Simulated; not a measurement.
# Cl8Sn4, r2SCAN: a self-consistent calculation at fixed positions

Program: an electronic-structure code (development build), plane waves with its own PAW datasets. The cell is strained, with displaced atoms. It was generated, and needn't be a real material.

## Input

Lengths are in Å, energies in eV and positions fractional. Keys for the starting density, mixing and convergence are left out.

```yaml
crystal:
  lattice:
    - [7.90387, 0.000616, 0.000355]
    - [0.000727, 9.333393, 0.002167]
    - [0.000202, 0.001043, 4.491259]
  atoms:
    - { symbol: Cl, position: [0.01523, 0.844626, 0.248399] }
    - { symbol: Cl, position: [0.97383, 0.153818, 0.72914] }
    - { symbol: Cl, position: [0.525117, 0.657657, 0.254156] }
    - { symbol: Cl, position: [0.467823, 0.348444, 0.743802] }
    - { symbol: Cl, position: [0.647959, 0.065977, 0.254076] }
    - { symbol: Cl, position: [0.348238, 0.92488, 0.739135] }
    - { symbol: Cl, position: [0.141282, 0.420077, 0.262257] }
    - { symbol: Cl, position: [0.848522, 0.576241, 0.763753] }
    - { symbol: Sn, position: [0.226883, 0.076614, 0.255776] }
    - { symbol: Sn, position: [0.778968, 0.924063, 0.747036] }
    - { symbol: Sn, position: [0.73774, 0.422934, 0.246218] }
    - { symbol: Sn, position: [0.279618, 0.570921, 0.749272] }
kpoints:
  mp_grid: { grid: [3, 2, 4], shift: [0.0, 0.5, 0.0] }
magnetization:
  spin_polarized: false
scf:
  occupations: { method: fermi_dirac }
  lower_state_search: "off"
hamiltonian:
  pseudopotentials: { kind: paw }
  xc: r2scan
basis:
  ecutwfc: 500
```

## Result

- Free energy: -32836.2046 eV per cell, -2736.3504 eV per atom (its zero depends on the PAW datasets)
- Energy extrapolated to zero smearing: -32836.2046 eV per cell
- Valence electrons: 112
- k-points at the start of the run: 12
- Spin: not polarised

Electrons near each atom are the smooth valence density's integral over a sphere (radii in Å: Cl 1.28, Sn 1.40). The spheres may overlap, only waves up to 11 Å⁻¹ are summed, and the values aren't ionic charges.

| Atom | Electrons |
|---|---|
| Cl 1 | 6.19 |
| Cl 2 | 6.20 |
| Cl 3 | 6.18 |
| Cl 4 | 6.21 |
| Cl 5 | 6.20 |
| Cl 6 | 6.19 |
| Cl 7 | 6.19 |
| Cl 8 | 6.20 |
| Sn 9 | 11.84 |
| Sn 10 | 11.88 |
| Sn 11 | 11.84 |
| Sn 12 | 11.88 |

Long-wave Fourier components of the smooth valence density, as the integral over the cell of the density times exp(-iG·r), in electrons:

| h k l | d, Å | Re | Im |
|---|---|---|---|
| 0 1 0 | 9.333 | 0.14 | -0.08 |
| 1 0 0 | 7.904 | 1.10 | 0.41 |
| 1 1 0 | 6.032 | 5.59 | -0.52 |
| 1 -1 0 | 6.031 | 7.73 | 1.02 |
| 0 2 0 | 4.667 | 29.7 | 1.07 |
| 0 0 1 | 4.491 | -1.76 | -0.04 |
| 0 1 1 | 4.048 | -12.1 | 0.37 |
| 0 1 -1 | 4.046 | 9.59 | 1.31 |
| 1 2 0 | 4.019 | -16.5 | 1.12 |
| 1 -2 0 | 4.018 | 16.3 | -1.15 |
| 2 0 0 | 3.952 | -24.6 | 3.46 |
| 1 0 1 | 3.905 | 0.62 | 0.25 |
| 1 0 -1 | 3.905 | -0.78 | 1.98 |
| 2 1 0 | 3.639 | -7.85 | -0.54 |

This state isn't known to be the ground state.
